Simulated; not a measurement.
# Te4Se2La2, Hartree-Fock: a self-consistent calculation at fixed positions

Program: an electronic-structure code (development build), plane waves with its own PAW datasets. The cell is strained, with displaced atoms. It was generated, and needn't be a real material.

## Input

Lengths are in Å, energies in eV and positions fractional. Keys for the starting density, mixing and convergence are left out.

```yaml
crystal:
  lattice:
    - [4.383494, 0.013661, 0.03686]
    - [2.151354, -13.157172, 0.016013]
    - [-0.036963, -0.00082, -4.363774]
  atoms:
    - { symbol: Te, position: [0.883977, 0.130556, 0.747989] }
    - { symbol: Te, position: [0.075461, 0.839965, 0.232068] }
    - { symbol: Te, position: [0.548403, 0.865286, 0.747209] }
    - { symbol: Te, position: [0.44843, 0.135918, 0.265735] }
    - { symbol: Se, position: [0.321396, 0.417021, 0.768162] }
    - { symbol: Se, position: [0.715642, 0.604563, 0.256668] }
    - { symbol: La, position: [0.195874, 0.643759, 0.836323] }
    - { symbol: La, position: [0.78799, 0.344335, 0.290801] }
kpoints:
  mp_grid: { grid: [3, 1, 3], shift: [0, 0, 0] }
magnetization:
  spin_polarized: false
scf:
  occupations: { method: gaussian, width: 0.0205 }
hamiltonian:
  pseudopotentials: { kind: paw }
  xc: hf
basis:
  ecutwfc: 420
```

## Result

The hybrid ran on the mesh above. Its free energy and density were then corrected to a 4×2×4 mesh, by adding the change that a PBE run showed between the two meshes.

- Free energy: -50899.4823 eV per cell, -6362.4353 eV per atom (its zero depends on the PAW datasets)
- Valence electrons: 118
- k-points at the start of the run: 5
- Spin: not polarised

Electrons near each atom are the smooth valence density's integral over a sphere (radii in Å: Te 1.40, Se 1.40, La 1.40). The spheres may overlap, only waves up to 11 Å⁻¹ are summed, and the values aren't ionic charges.

| Atom | Electrons |
|---|---|
| Te 1 | 14.04 |
| Te 2 | 14.05 |
| Te 3 | 13.95 |
| Te 4 | 14.05 |
| Se 5 | 15.18 |
| Se 6 | 15.21 |
| La 7 | 7.96 |
| La 8 | 7.86 |

Long-wave Fourier components of the smooth valence density, as the integral over the cell of the density times exp(-iG·r), in electrons:

| h k l | d, Å | Re | Im |
|---|---|---|---|
| 0 1 0 | 13.164 | 1.25 | 3.02 |
| 0 2 0 | 6.582 | -4.51 | -3.24 |
| 0 3 0 | 4.388 | -24.5 | -5.50 |
| 0 0 1 | 4.363 | 2.46 | -0.63 |
| 1 0 0 | 4.328 | -8.29 | 3.41 |
| 1 1 0 | 4.319 | 2.52 | 6.75 |
| 0 1 1 | 4.142 | 4.35 | 5.53 |
| 0 1 -1 | 4.141 | -8.81 | 3.59 |
| 1 -1 0 | 3.931 | 2.13 | -1.30 |
| 1 2 0 | 3.912 | 10.6 | -3.81 |
| 0 2 1 | 3.637 | -14.4 | 7.81 |
| 0 2 -1 | 3.636 | 14.6 | -7.81 |
| 1 -2 0 | 3.379 | -22.6 | 0.48 |
| 1 3 0 | 3.358 | -14.5 | 3.81 |

This state isn't known to be the ground state.
